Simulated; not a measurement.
# Ge2Cd2Rh4, a composed functional: a self-consistent calculation at fixed positions

Program: an electronic-structure code (development build), plane waves with its own PAW datasets. The cell is a known structure type with other elements put in, at an estimated volume. It was generated, and needn't be a real material.

## Input

Lengths are in Å, energies in eV and positions fractional. Keys for the starting density, mixing and convergence are left out.

```yaml
crystal:
  lattice:
    - [0.0, 5.535983, 0.0]
    - [5.535983, 0.0, 0.0]
    - [2.767991, 2.767991, -5.454869]
  atoms:
    - { symbol: Ge, position: [0.5, 0.5, 0.0] }
    - { symbol: Ge, position: [0.25, 0.75, 0.5] }
    - { symbol: Cd, position: [0.0, 0.0, 0.0] }
    - { symbol: Cd, position: [0.75, 0.25, 0.5] }
    - { symbol: Rh, position: [0.375, 0.389, 0.75] }
    - { symbol: Rh, position: [0.611, 0.125, 0.25] }
    - { symbol: Rh, position: [0.875, 0.861, 0.75] }
    - { symbol: Rh, position: [0.139, 0.625, 0.25] }
kpoints:
  mp_grid: { grid: [4, 4, 4], shift: [0.0, 0.0, 0.5] }
magnetization:
  spin_polarized: false
scf:
  occupations: { method: fermi_dirac }
  lower_state_search: "off"
hamiltonian:
  pseudopotentials: { kind: paw }
  xc: { exchange: r2scan, correlation: pbe }
basis:
  ecutwfc: 500
```

## Result

- Free energy: -50794.4072 eV per cell, -6349.3009 eV per atom (its zero depends on the PAW datasets)
- Energy extrapolated to zero smearing: -50794.3503 eV per cell
- Valence electrons: 136
- k-points at the start of the run: 11
- Spin: not polarised

Electrons near each atom are the smooth valence density's integral over a sphere (radii in Å: Ge 1.40, Cd 1.40, Rh 1.40). The spheres may overlap, only waves up to 11 Å⁻¹ are summed, and the values aren't ionic charges.

| Atom | Electrons |
|---|---|
| Ge 1 | 13.39 |
| Ge 2 | 13.39 |
| Cd 3 | 19.18 |
| Cd 4 | 19.18 |
| Rh 5 | 16.44 |
| Rh 6 | 16.44 |
| Rh 7 | 16.44 |
| Rh 8 | 16.44 |

Long-wave Fourier components of the smooth valence density, as its integral over the cell times exp(-iG·r), in electrons:

| h k l | d, Å | Re | Im |
|---|---|---|---|
| 0 1 0 | 4.937 | 3.27 | -3.27 |
| 0 1 1 | 4.937 | 3.27 | 3.27 |
| 1 0 0 | 4.937 | 3.27 | 3.27 |
| 1 0 1 | 4.937 | 3.27 | -3.27 |
| 1 1 0 | 3.180 | 47.8 | 44.8 |
| 1 1 2 | 3.180 | 47.8 | -44.8 |
| 1 -1 1 | 3.180 | 47.8 | 44.8 |
| 1 -1 -1 | 3.180 | 47.8 | -44.8 |
| 0 1 2 | 3.039 | 5.26 | -5.26 |
| 0 1 -1 | 3.039 | 5.26 | 5.26 |
| 1 0 2 | 3.039 | 5.26 | 5.26 |
| 1 0 -1 | 3.039 | 5.26 | -5.26 |
| 0 2 1 | 2.768 | 4.01 | 0.00 |
| 2 0 1 | 2.768 | 4.01 | 0.00 |

This state isn't known to be the ground state.
